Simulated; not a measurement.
# Pt4Ba2Zn8, a composed functional: a self-consistent calculation at fixed positions

Program: an electronic-structure code (development build), plane waves with its own PAW datasets. The cell is a known structure type with other elements put in, at an estimated volume. It was generated, and needn't be a real material.

## Input

Lengths are in Å, energies in eV and positions fractional. Keys for the starting density, mixing and convergence are left out.

```yaml
crystal:
  lattice:
    - [7.712376, 0.0, 0.0]
    - [0.0, 7.712376, 0.0]
    - [0.0, 0.0, 4.11086]
  atoms:
    - { symbol: Pt, position: [0.27762, 0.27762, 0.0] }
    - { symbol: Pt, position: [0.22238, 0.77762, 0.5] }
    - { symbol: Pt, position: [0.72238, 0.72238, 0.0] }
    - { symbol: Pt, position: [0.77762, 0.22238, 0.5] }
    - { symbol: Ba, position: [0.0, 0.0, 0.0] }
    - { symbol: Ba, position: [0.5, 0.5, 0.5] }
    - { symbol: Zn, position: [0.84349, 0.4097, 0.0] }
    - { symbol: Zn, position: [0.0903, 0.34349, 0.5] }
    - { symbol: Zn, position: [0.15651, 0.5903, 0.0] }
    - { symbol: Zn, position: [0.9097, 0.65651, 0.5] }
    - { symbol: Zn, position: [0.34349, 0.0903, 0.5] }
    - { symbol: Zn, position: [0.5903, 0.15651, 0.0] }
    - { symbol: Zn, position: [0.65651, 0.9097, 0.5] }
    - { symbol: Zn, position: [0.4097, 0.84349, 0.0] }
kpoints:
  mp_grid: { grid: [3, 3, 5], shift: [0.5, 0.5, 0.5] }
magnetization:
  spin_polarized: false
scf:
  occupations: { method: fermi_dirac }
  lower_state_search: "off"
hamiltonian:
  pseudopotentials: { kind: paw }
  xc: { exchange: r2scan, correlation: pbesol }
basis:
  ecutwfc: 500
```

## Result

- Free energy: -88803.1123 eV per cell, -6343.0795 eV per atom (its zero depends on the PAW datasets)
- Energy extrapolated to zero smearing: -88803.0464 eV per cell
- Valence electrons: 188
- k-points at the start of the run: 9
- Spin: not polarised

Electrons near each atom are the smooth valence density's integral over a sphere (radii in Å: Pt 1.40, Ba 1.40, Zn 1.40). The spheres may overlap, only waves up to 11 Å⁻¹ are summed, and the values aren't ionic charges.

| Atom | Electrons |
|---|---|
| Pt 1 | 17.26 |
| Pt 2 | 17.26 |
| Pt 3 | 17.26 |
| Pt 4 | 17.26 |
| Ba 5 | 7.50 |
| Ba 6 | 7.50 |
| Zn 7 | 11.41 |
| Zn 8 | 11.41 |
| Zn 9 | 11.41 |
| Zn 10 | 11.41 |
| Zn 11 | 11.41 |
| Zn 12 | 11.41 |
| Zn 13 | 11.41 |
| Zn 14 | 11.41 |

Long-wave Fourier components of the smooth valence density, as its integral over the cell times exp(-iG·r), in electrons:

| h k l | d, Å | Re | Im |
|---|---|---|---|
| 1 1 0 | 5.454 | -23.9 | 0.00 |
| 1 -1 0 | 5.454 | -23.9 | 0.00 |
| 0 2 0 | 3.856 | -38.5 | 0.00 |
| 2 0 0 | 3.856 | -38.5 | 0.00 |
| 0 1 1 | 3.628 | -10.2 | 0.00 |
| 0 1 -1 | 3.628 | -10.2 | 0.00 |
| 1 0 1 | 3.628 | -10.2 | 0.00 |
| 1 0 -1 | 3.628 | -10.2 | 0.00 |
| 1 2 0 | 3.449 | 7.17 | 0.00 |
| 1 -2 0 | 3.449 | -7.17 | 0.00 |
| 2 1 0 | 3.449 | 7.17 | 0.00 |
| 2 -1 0 | 3.449 | -7.17 | 0.00 |
| 1 1 1 | 3.283 | -14.2 | 0.00 |
| 1 1 -1 | 3.283 | -14.2 | 0.00 |

This state isn't known to be the ground state.
